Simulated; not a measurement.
# YIrAl4Si2, PBE: a self-consistent calculation at fixed positions

Program: an electronic-structure code (development build), plane waves with its own PAW datasets. The cell is a known structure type with other elements put in, at an estimated volume. It was generated, and needn't be a real material.

## Input

Lengths are in Å, energies in eV and positions fractional. Keys for the starting density, mixing and convergence are left out.

```yaml
crystal:
  lattice:
    - [4.193834, 0.0, 0.0]
    - [0.0, 4.193834, 0.0]
    - [0.0, 0.0, 8.268672]
  atoms:
    - { symbol: "Y", position: [0.0, 0.0, 0.5] }
    - { symbol: Ir, position: [0.0, 0.0, 0.0] }
    - { symbol: Al, position: [0.0, 0.5, 0.167] }
    - { symbol: Al, position: [0.5, 0.0, 0.167] }
    - { symbol: Al, position: [0.0, 0.5, 0.833] }
    - { symbol: Al, position: [0.5, 0.0, 0.833] }
    - { symbol: Si, position: [0.5, 0.5, 0.3578] }
    - { symbol: Si, position: [0.5, 0.5, 0.6422] }
kpoints:
  mp_grid: { grid: [4, 4, 2], shift: [0.5, 0.5, 0.5] }
magnetization:
  spin_polarized: false
scf:
  occupations: { method: cold, width: 0.1115 }
  lower_state_search: "off"
hamiltonian:
  pseudopotentials: { kind: paw }
  xc: pbe
basis:
  ecutwfc: 420
```

## Result

- Free energy: -19209.9504 eV per cell, -2401.2438 eV per atom (its zero depends on the PAW datasets)
- Energy extrapolated to zero smearing: -19209.9514 eV per cell
- Valence electrons: 48
- k-points at the start of the run: 3
- Spin: not polarised

Electrons near each atom are the smooth valence density's integral over a sphere (radii in Å: Y 1.40, Ir 1.40, Al 1.40, Si 1.40). The spheres may overlap, only waves up to 11 Å⁻¹ are summed, and the values aren't ionic charges.

| Atom | Electrons |
|---|---|
| Y 1 | 8.78 |
| Ir 2 | 16.37 |
| Al 3 | 2.32 |
| Al 4 | 2.32 |
| Al 5 | 2.32 |
| Al 6 | 2.32 |
| Si 7 | 3.49 |
| Si 8 | 3.49 |

Long-wave Fourier components of the smooth valence density, as its integral over the cell times exp(-iG·r), in electrons:

| h k l | d, Å | Re | Im |
|---|---|---|---|
| 0 0 1 | 8.269 | 6.72 | 0.00 |
| 0 1 0 | 4.194 | 15.8 | 0.00 |
| 1 0 0 | 4.194 | 15.8 | 0.00 |
| 0 0 2 | 4.134 | 16.5 | 0.00 |
| 0 1 1 | 3.740 | 7.82 | 0.00 |
| 0 1 -1 | 3.740 | 7.82 | 0.00 |
| 1 0 1 | 3.740 | 7.82 | 0.00 |
| 1 0 -1 | 3.740 | 7.82 | 0.00 |
| 1 1 0 | 2.966 | 15.1 | 0.00 |
| 1 -1 0 | 2.966 | 15.1 | 0.00 |
| 0 1 2 | 2.944 | 15.3 | 0.00 |
| 0 1 -2 | 2.944 | 15.3 | 0.00 |
| 1 0 2 | 2.944 | 15.3 | 0.00 |
| 1 0 -2 | 2.944 | 15.3 | 0.00 |

This state isn't known to be the ground state.
